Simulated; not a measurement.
# Ru2Si2Ho2, PBE0: a self-consistent calculation at fixed positions

Program: an electronic-structure code (development build), plane waves with its own PAW datasets. The cell is a known structure type with other elements put in, at an estimated volume. It was generated, and needn't be a real material.

## Input

Lengths are in Å, energies in eV and positions fractional. Keys for the starting density, mixing and convergence are left out.

```yaml
crystal:
  lattice:
    - [4.131059, 0.0, 0.0]
    - [0.0, 4.131059, 0.0]
    - [0.0, 0.0, 6.519807]
  atoms:
    - { symbol: Ru, position: [0.75, 0.25, 0.0] }
    - { symbol: Ru, position: [0.25, 0.75, 0.0] }
    - { symbol: Si, position: [0.25, 0.25, 0.175] }
    - { symbol: Si, position: [0.75, 0.75, 0.825] }
    - { symbol: Ho, position: [0.25, 0.25, 0.679] }
    - { symbol: Ho, position: [0.75, 0.75, 0.321] }
kpoints:
  mp_grid: { grid: [3, 3, 2], shift: [0, 0, 0] }
magnetization:
  spin_polarized: false
scf:
  occupations: { method: fermi_dirac, width: 0.0916 }
hamiltonian:
  pseudopotentials: { kind: paw }
  xc: pbe0
basis:
  ecutwfc: 420
```

## Result

The hybrid ran on the mesh above. Its free energy and density were then corrected to a 4×4×3 mesh, by adding the change that a PBE run showed between the two meshes.

- Free energy: -35663.5182 eV per cell, -5943.9197 eV per atom (its zero depends on the PAW datasets)
- Valence electrons: 82
- Spin: not polarised

Electrons near each atom are the smooth valence density's integral over a sphere (radii in Å: Ru 1.40, Si 1.40, Ho 1.40). The spheres may overlap, only waves up to 11 Å⁻¹ are summed, and the values aren't ionic charges.

| Atom | Electrons |
|---|---|
| Ru 1 | 15.69 |
| Ru 2 | 15.69 |
| Si 3 | 4.01 |
| Si 4 | 4.01 |
| Ho 5 | 18.85 |
| Ho 6 | 18.85 |

Long-wave Fourier components of the smooth valence density, as the integral over the cell of the density times exp(-iG·r), in electrons:

| h k l | d, Å | Re | Im |
|---|---|---|---|
| 0 0 1 | 6.520 | 15.4 | 0.00 |
| 0 1 1 | 3.490 | 23.9 | 0.00 |
| 0 1 -1 | 3.490 | -23.9 | 0.00 |
| 1 0 1 | 3.490 | 23.8 | 0.00 |
| 1 0 -1 | 3.490 | -23.8 | 0.00 |
| 0 0 2 | 3.260 | 1.19 | 0.00 |
| 1 1 0 | 2.921 | -9.47 | 0.00 |
| 1 -1 0 | 2.921 | 9.48 | 0.00 |
| 1 1 1 | 2.666 | 27.2 | 0.00 |
| 1 1 -1 | 2.666 | 27.2 | 0.00 |
| 1 -1 1 | 2.666 | -27.2 | 0.00 |
| 1 -1 -1 | 2.666 | -27.2 | 0.00 |
| 0 1 2 | 2.559 | -19.5 | 0.00 |
| 0 1 -2 | 2.559 | 19.5 | 0.00 |

This state isn't known to be the ground state. Spin polarisation was switched off, and a magnetic state may lie much lower.
